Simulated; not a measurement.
# Mn2Ag2S2, r2SCAN +U: a self-consistent calculation at fixed positions

Program: an electronic-structure code (development build), plane waves with its own PAW datasets. The cell is a known structure type with other elements put in, at an estimated volume. It was generated, and needn't be a real material.

## Input

Lengths are in Å, energies in eV and positions fractional. Keys for the starting density, mixing and convergence are left out.

```yaml
crystal:
  lattice:
    - [2.011691, 3.279468, 0.0]
    - [2.011691, -3.279468, 0.0]
    - [0.0, 0.0, -7.897089]
  atoms:
    - { symbol: Mn, position: [0.4328, 0.5672, 0.7514] }
    - { symbol: Mn, position: [0.5672, 0.4328, 0.2514] }
    - { symbol: Ag, position: [0.995, 0.005, 0.5] }
    - { symbol: Ag, position: [0.005, 0.995, 0.0] }
    - { symbol: S, position: [0.7859, 0.2141, 0.7516] }
    - { symbol: S, position: [0.2141, 0.7859, 0.2516] }
kpoints:
  mp_grid: { grid: [5, 5, 3], shift: [0.5, 0.5, 0.5] }
magnetization:
  spin_polarized: true
scf:
  occupations: { method: fermi_dirac }
hamiltonian:
  pseudopotentials: { kind: paw }
  xc: r2scan
  hubbard:
    projectors: all-electron-ortho-atomic
    sites: [{ species: Mn, l: d, u_eff: 5.27 }]
    double_counting: amf
basis:
  ecutwfc: 500
```

## Result

- Free energy: -24834.2016 eV per cell, -4139.0336 eV per atom (its zero depends on the PAW datasets)
- Energy extrapolated to zero smearing: -24834.2015 eV per cell
- Valence electrons: 80
- k-points at the start of the run: 18
- Spin: collinear, with every site's spin moment under 0.01 μB

Electrons near each atom are the smooth valence density's integral over a sphere (radii in Å: Mn 1.40, Ag 1.40, S 1.32). The spheres may overlap, only waves up to 11 Å⁻¹ are summed, and the values aren't ionic charges.

| Atom | Electrons |
|---|---|
| Mn 1 | 14.65 |
| Mn 2 | 14.65 |
| Ag 3 | 18.15 |
| Ag 4 | 18.15 |
| S 5 | 5.76 |
| S 6 | 5.76 |

Long-wave Fourier components of the smooth valence density, as its integral over the cell times exp(-iG·r), in electrons:

| h k l | d, Å | Re | Im |
|---|---|---|---|
| 0 0 2 | 3.949 | -1.65 | 0.57 |
| 0 1 0 | 3.430 | 8.41 | 0.00 |
| 1 0 0 | 3.430 | 8.41 | 0.00 |
| 1 -1 0 | 3.280 | 36.0 | 0.00 |
| 0 1 1 | 3.146 | -3.23 | 0.84 |
| 0 1 -1 | 3.146 | 3.23 | 0.84 |
| 1 0 1 | 3.146 | 3.23 | -0.84 |
| 1 0 -1 | 3.146 | -3.23 | -0.84 |
| 1 -1 1 | 3.029 | -18.1 | -1.43 |
| 1 -1 -1 | 3.029 | 18.1 | -1.43 |
| 0 1 2 | 2.589 | 38.8 | -0.29 |
| 0 1 -2 | 2.589 | 38.8 | 0.29 |
| 1 0 2 | 2.589 | 38.8 | -0.29 |
| 1 0 -2 | 2.589 | 38.8 | 0.29 |

This state isn't known to be the ground state.
